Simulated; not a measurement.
# LaBi2O4I, a composed functional: a self-consistent calculation at fixed positions

Program: an electronic-structure code (development build), plane waves with its own PAW datasets. The cell matches entry 1526533 of the Crystallography Open Database, at 0.988 times its volume per atom.

## Input

Lengths are in Å, energies in eV and positions fractional. Keys for the starting density, mixing and convergence are left out.

```yaml
crystal:
  lattice:
    - [3.984362, 0.0, 0.0]
    - [0.0, 3.984362, 0.0]
    - [0.0, 0.0, 9.615846]
  atoms:
    - { symbol: La, position: [0.0, 0.0, 0.0] }
    - { symbol: Bi, position: [0.5, 0.5, 0.7344] }
    - { symbol: Bi, position: [0.5, 0.5, 0.2656] }
    - { symbol: O, position: [0.5, 0.0, 0.847] }
    - { symbol: O, position: [0.0, 0.5, 0.847] }
    - { symbol: O, position: [0.5, 0.0, 0.153] }
    - { symbol: O, position: [0.0, 0.5, 0.153] }
    - { symbol: I, position: [0.0, 0.0, 0.5] }
kpoints:
  mp_grid: { grid: [5, 5, 2], shift: [0.5, 0.5, 0.5] }
magnetization:
  spin_polarized: false
scf:
  occupations: { method: fermi_dirac }
  lower_state_search: "off"
hamiltonian:
  pseudopotentials: { kind: paw }
  xc: { exchange: pbe, correlation: vwn5 }
basis:
  ecutwfc: 420
```

## Result

- Free energy: -41187.9713 eV per cell, -5148.4964 eV per atom (its zero depends on the PAW datasets)
- Energy extrapolated to zero smearing: -41187.9713 eV per cell
- Valence electrons: 82
- k-points at the start of the run: 6
- Spin: not polarised

Electrons near each atom are the smooth valence density's integral over a sphere (radii in Å: La 1.40, Bi 1.40, O 0.95, I 1.40). The spheres may overlap, only waves up to 11 Å⁻¹ are summed, and the values aren't ionic charges.

| Atom | Electrons |
|---|---|
| La 1 | 8.29 |
| Bi 2 | 12.69 |
| Bi 3 | 12.69 |
| O 4 | 5.72 |
| O 5 | 5.72 |
| O 6 | 5.72 |
| O 7 | 5.72 |
| I 8 | 15.20 |

Long-wave Fourier components of the smooth valence density, as its integral over the cell times exp(-iG·r), in electrons:

| h k l | d, Å | Re | Im |
|---|---|---|---|
| 0 0 1 | 9.616 | 4.47 | 0.00 |
| 0 0 2 | 4.808 | -8.70 | 0.00 |
| 0 1 0 | 3.984 | -1.34 | 0.00 |
| 1 0 0 | 3.984 | -1.34 | 0.00 |
| 0 1 1 | 3.681 | -4.39 | 0.00 |
| 0 1 -1 | 3.681 | -4.39 | 0.00 |
| 1 0 1 | 3.681 | -4.39 | 0.00 |
| 1 0 -1 | 3.681 | -4.39 | 0.00 |
| 0 0 3 | 3.205 | -19.7 | 0.00 |
| 0 1 2 | 3.068 | 30.4 | 0.00 |
| 0 1 -2 | 3.068 | 30.4 | 0.00 |
| 1 0 2 | 3.068 | 30.4 | 0.00 |
| 1 0 -2 | 3.068 | 30.4 | 0.00 |
| 1 1 0 | 2.817 | 10.3 | 0.00 |

This state isn't known to be the ground state.
